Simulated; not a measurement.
# ClBi2O4Yb, PBE: a self-consistent calculation at fixed positions

Program: an electronic-structure code (development build), plane waves with its own PAW datasets. The cell is a known structure type with other elements put in, then strained and with its atoms displaced. It was generated, and needn't be a real material.

## Input

Lengths are in Å, energies in eV and positions fractional. Keys for the starting density, mixing and convergence are left out.

```yaml
crystal:
  lattice:
    - [3.700169, -0.022854, -0.004652]
    - [-0.022854, 3.660327, 0.070718]
    - [-0.011034, 0.167751, 8.717324]
  atoms:
    - { symbol: Cl, position: [0.000132, 0.000785, 0.49876] }
    - { symbol: Bi, position: [0.498248, 0.49169, 0.730687] }
    - { symbol: Bi, position: [0.513607, 0.493388, 0.268585] }
    - { symbol: O, position: [0.499521, 0.001963, 0.85094] }
    - { symbol: O, position: [0.999052, 0.500838, 0.854479] }
    - { symbol: O, position: [0.508701, 0.000824, 0.148305] }
    - { symbol: O, position: [0.996321, 0.498185, 0.146269] }
    - { symbol: Yb, position: [0.004851, 0.011462, 0.999707] }
kpoints:
  mp_grid: { grid: [5, 5, 2], shift: [0.0, 0.0, 0.0] }
magnetization:
  spin_polarized: false
scf:
  occupations: { method: fermi_dirac }
  lower_state_search: "off"
hamiltonian:
  pseudopotentials: { kind: paw }
  xc: pbe
basis:
  ecutwfc: 420
```

## Result

- Free energy: -41940.3754 eV per cell, -5242.5469 eV per atom (its zero depends on the PAW datasets)
- Energy extrapolated to zero smearing: -41940.2497 eV per cell
- Valence electrons: 85
- k-points at the start of the run: 26
- Spin: not polarised

Electrons near each atom are the smooth valence density's integral over a sphere (radii in Å: Cl 1.28, Bi 1.40, O 0.95, Yb 1.40). The spheres may overlap, only waves up to 11 Å⁻¹ are summed, and the values aren't ionic charges.

| Atom | Electrons |
|---|---|
| Cl 1 | 6.22 |
| Bi 2 | 13.01 |
| Bi 3 | 13.01 |
| O 4 | 5.83 |
| O 5 | 5.82 |
| O 6 | 5.83 |
| O 7 | 5.82 |
| Yb 8 | 22.42 |

Long-wave Fourier components of the smooth valence density, as its integral over the cell times exp(-iG·r), in electrons:

| h k l | d, Å | Re | Im |
|---|---|---|---|
| 0 0 1 | 8.712 | 26.9 | -0.02 |
| 0 0 2 | 4.356 | -1.76 | 0.06 |
| 1 0 0 | 3.700 | 3.94 | 0.54 |
| 0 1 0 | 3.658 | 3.90 | -2.31 |
| 0 1 1 | 3.420 | 15.6 | -1.18 |
| 1 0 -1 | 3.408 | 14.7 | -0.31 |
| 1 0 1 | 3.403 | 16.9 | -0.43 |
| 0 1 -1 | 3.327 | 15.3 | -1.24 |
| 0 0 3 | 2.904 | 1.52 | 0.05 |
| 0 1 2 | 2.856 | 33.3 | -0.31 |
| 1 0 -2 | 2.823 | 33.4 | -1.30 |
| 1 0 2 | 2.817 | 33.7 | -0.90 |
| 0 1 -2 | 2.750 | 32.2 | -0.61 |
| 1 -1 0 | 2.618 | 14.7 | -0.43 |

This state isn't known to be the ground state.
